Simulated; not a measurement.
# H4Br6O2K2, PBE: a self-consistent calculation at fixed positions

Program: an electronic-structure code (development build), plane waves with its own PAW datasets. The cell is a known structure type with other elements put in, at an estimated volume. It was generated, and needn't be a real material.

## Input

Lengths are in Å, energies in eV and positions fractional. Keys for the starting density, mixing and convergence are left out.

```yaml
crystal:
  lattice:
    - [4.337297, 0.0, 0.0]
    - [0.0, 9.413875, 0.0]
    - [0.296396, 0.0, 8.101254]
  atoms:
    - { symbol: H, position: [0.3846, 0.7924, 0.3711] }
    - { symbol: H, position: [0.8846, 0.2076, 0.8711] }
    - { symbol: H, position: [0.378, 0.6502, 0.3373] }
    - { symbol: H, position: [0.878, 0.3498, 0.8373] }
    - { symbol: Br, position: [0.3887, 0.0316, 0.0] }
    - { symbol: Br, position: [0.8887, 0.9684, 0.5] }
    - { symbol: O, position: [0.3961, 0.7334, 0.2915] }
    - { symbol: O, position: [0.8961, 0.2666, 0.7915] }
    - { symbol: Br, position: [0.9272, 0.454, 0.4054] }
    - { symbol: Br, position: [0.4272, 0.546, 0.9054] }
    - { symbol: K, position: [0.9055, 0.7635, 0.1218] }
    - { symbol: K, position: [0.4055, 0.2365, 0.6218] }
    - { symbol: Br, position: [0.1639, 0.2438, 0.2021] }
    - { symbol: Br, position: [0.6639, 0.7562, 0.7021] }
kpoints:
  mp_grid: { grid: [4, 2, 3], shift: [0.0, 0.0, 0.0] }
magnetization:
  spin_polarized: false
scf:
  occupations: { method: fermi_dirac }
  lower_state_search: "off"
hamiltonian:
  pseudopotentials: { kind: paw }
  xc: pbe
basis:
  ecutwfc: 420
```

## Result

- Free energy: -20979.3901 eV per cell, -1498.5279 eV per atom (its zero depends on the PAW datasets)
- Energy extrapolated to zero smearing: -20979.3897 eV per cell
- Valence electrons: 76
- k-points at the start of the run: 14
- Spin: not polarised

Electrons near each atom are the smooth valence density's integral over a sphere (radii in Å: H 0.66, Br 1.40, O 0.95, K 1.40). The spheres may overlap, only waves up to 11 Å⁻¹ are summed, and the values aren't ionic charges.

| Atom | Electrons |
|---|---|
| H 1 | 1.41 |
| H 2 | 1.41 |
| H 3 | 1.35 |
| H 4 | 1.35 |
| Br 5 | 5.96 |
| Br 6 | 5.96 |
| O 7 | 6.22 |
| O 8 | 6.22 |
| Br 9 | 5.96 |
| Br 10 | 5.96 |
| K 11 | 7.84 |
| K 12 | 7.84 |
| Br 13 | 5.85 |
| Br 14 | 5.85 |

Long-wave Fourier components of the smooth valence density, as its integral over the cell times exp(-iG·r), in electrons:

| h k l | d, Å | Re | Im |
|---|---|---|---|
| 0 1 0 | 9.414 | 0.38 | 0.00 |
| 0 1 1 | 6.141 | 11.0 | 3.26 |
| 0 1 -1 | 6.141 | -11.0 | 3.26 |
| 0 2 0 | 4.707 | -18.1 | 0.00 |
| 0 2 1 | 4.070 | 0.84 | -5.18 |
| 0 2 -1 | 4.070 | -0.84 | -5.18 |
| 0 0 2 | 4.051 | -4.47 | -1.78 |
| 1 1 0 | 3.937 | -6.05 | -4.64 |
| 1 -1 0 | 3.937 | 6.05 | 4.64 |
| 1 0 1 | 3.881 | -7.75 | -8.44 |
| 1 0 -1 | 3.765 | 6.44 | 2.86 |
| 0 1 2 | 3.721 | 5.87 | -8.97 |
| 0 1 -2 | 3.721 | 5.87 | 8.97 |
| 1 1 1 | 3.588 | -0.67 | -0.23 |

This state isn't known to be the ground state.
